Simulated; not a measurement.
# ScC2H6F, PBE: a self-consistent calculation at fixed positions

Program: an electronic-structure code (development build), plane waves with its own PAW datasets. The system is an isolated atom, molecule or cluster in a periodic box.

## Input

Lengths are in Å, energies in eV and positions fractional. Keys for the starting density, mixing and convergence are left out.

```yaml
crystal:
  lattice:
    - [14.904571, 0.0, 0.0]
    - [0.0, 14.904571, 0.0]
    - [0.0, 0.0, 14.904571]
  atoms:
    - { symbol: Sc, position: [0.5, 0.5, 0.5] }
    - { symbol: C, position: [0.653886698, 0.5, 0.5] }
    - { symbol: H, position: [0.678020234, 0.5, 0.569035145] }
    - { symbol: H, position: [0.678020234, 0.44021381, 0.465482427] }
    - { symbol: H, position: [0.678020234, 0.55978619, 0.465482427] }
    - { symbol: C, position: [0.423056651, 0.63326979, 0.5] }
    - { symbol: H, position: [0.410989883, 0.654170045, 0.569035145] }
    - { symbol: H, position: [0.462766242, 0.68406314, 0.465482427] }
    - { symbol: H, position: [0.359213524, 0.62427695, 0.465482427] }
    - { symbol: F, position: [0.429685139, 0.378211087, 0.5] }
kpoints:
  mp_grid: { grid: [1, 1, 1], shift: [0.0, 0.0, 0.0] }
magnetization:
  spin_polarized: false
scf:
  occupations: { method: fermi_dirac }
  lower_state_search: "off"
hamiltonian:
  pseudopotentials: { kind: paw }
  xc: pbe
basis:
  ecutwfc: 420
```

## Result

- Free energy: -3542.7167 eV per cell, -354.2717 eV per atom (its zero depends on the PAW datasets)
- Energy extrapolated to zero smearing: -3542.7166 eV per cell
- Valence electrons: 32
- k-points at the start of the run: 1
- Spin: not polarised

Electrons near each atom are the smooth valence density's integral over a sphere (radii in Å: Sc 1.40, C 1.06, H 0.66, F 0.96). The spheres may overlap, only waves up to 11 Å⁻¹ are summed, and the values aren't ionic charges.

| Atom | Electrons |
|---|---|
| Sc 1 | 9.43 |
| C 2 | 4.40 |
| H 3 | 0.86 |
| H 4 | 0.86 |
| H 5 | 0.86 |
| C 6 | 4.40 |
| H 7 | 0.86 |
| H 8 | 0.86 |
| H 9 | 0.86 |
| F 10 | 6.62 |

Long-wave Fourier components of the smooth valence density, as its integral over the cell times exp(-iG·r), in electrons:

| h k l | d, Å | Re | Im |
|---|---|---|---|
| 0 0 1 | 14.905 | -31.2 | -0.02 |
| 0 1 0 | 14.905 | -26.5 | 0.38 |
| 1 0 0 | 14.905 | -26.2 | -0.52 |
| 0 1 1 | 10.539 | 25.8 | -0.24 |
| 0 1 -1 | 10.539 | 25.8 | -0.21 |
| 1 0 1 | 10.539 | 25.6 | 0.58 |
| 1 0 -1 | 10.539 | 25.6 | 0.59 |
| 1 1 0 | 10.539 | 21.9 | -1.49 |
| 1 -1 0 | 10.539 | 21.2 | -1.33 |
| 1 1 1 | 8.605 | -21.3 | 1.30 |
| 1 1 -1 | 8.605 | -21.4 | 1.21 |
| 1 -1 1 | 8.605 | -20.7 | 1.34 |
| 1 -1 -1 | 8.605 | -20.8 | 1.32 |
| 0 0 2 | 7.452 | 28.8 | 0.13 |

This state isn't known to be the ground state.
